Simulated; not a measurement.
# Co5Tb, PBE: a self-consistent calculation at fixed positions

Program: an electronic-structure code (development build), plane waves with its own PAW datasets. The cell matches entry 1524504 of the Crystallography Open Database, at 1.025 times its volume per atom.

## Input

Lengths are in Å, energies in eV and positions fractional. Keys for the starting density, mixing and convergence are left out.

```yaml
crystal:
  lattice:
    - [4.988287, 0.0, 0.0]
    - [-2.494144, 4.319986, 0.0]
    - [0.0, 0.0, 4.015234]
  atoms:
    - { symbol: Co, position: [0.3333, 0.6667, 0.0] }
    - { symbol: Co, position: [0.6666, 0.3333, 0.0] }
    - { symbol: Co, position: [0.5, 0.0, 0.5] }
    - { symbol: Co, position: [0.5, 0.5, 0.5] }
    - { symbol: Co, position: [0.0, 0.5, 0.5] }
    - { symbol: Tb, position: [0.0, 0.0, 0.0] }
kpoints:
  mp_grid: { grid: [4, 4, 5], shift: [0.0, 0.0, 0.0] }
magnetization:
  spin_polarized: false
scf:
  occupations: { method: fermi_dirac, width: 0.0195 }
  lower_state_search: "off"
hamiltonian:
  pseudopotentials: { kind: paw }
  xc: pbe
basis:
  ecutwfc: 420
```

## Result

- Free energy: -35568.4029 eV per cell, -5928.0672 eV per atom (its zero depends on the PAW datasets)
- Energy extrapolated to zero smearing: -35568.3701 eV per cell
- Valence electrons: 104
- k-points at the start of the run: 21
- Spin: not polarised

Electrons near each atom are the smooth valence density's integral over a sphere (radii in Å: Co 1.39, Tb 1.40). The spheres may overlap, only waves up to 11 Å⁻¹ are summed, and the values aren't ionic charges.

| Atom | Electrons |
|---|---|
| Co 1 | 16.80 |
| Co 2 | 16.80 |
| Co 3 | 16.87 |
| Co 4 | 16.87 |
| Co 5 | 16.87 |
| Tb 6 | 16.87 |

Long-wave Fourier components of the smooth valence density, as its integral over the cell times exp(-iG·r), in electrons:

| h k l | d, Å | Re | Im |
|---|---|---|---|
| 0 1 0 | 4.320 | -14.5 | 0.00 |
| 1 0 0 | 4.320 | -14.6 | 0.00 |
| 1 -1 0 | 4.320 | -14.6 | 0.00 |
| 0 0 1 | 4.015 | -0.15 | 0.00 |
| 0 1 1 | 2.941 | 11.4 | 0.00 |
| 0 1 -1 | 2.941 | 11.4 | 0.00 |
| 1 0 1 | 2.941 | 11.4 | 0.00 |
| 1 0 -1 | 2.941 | 11.4 | 0.00 |
| 1 -1 1 | 2.941 | 11.4 | 0.00 |
| 1 -1 -1 | 2.941 | 11.4 | 0.00 |
| 1 1 0 | 2.494 | 21.1 | 0.01 |
| 1 -2 0 | 2.494 | 21.1 | 0.01 |
| 2 -1 0 | 2.494 | 21.1 | 0.01 |
| 0 2 0 | 2.160 | 28.7 | 0.00 |

This state isn't known to be the ground state.
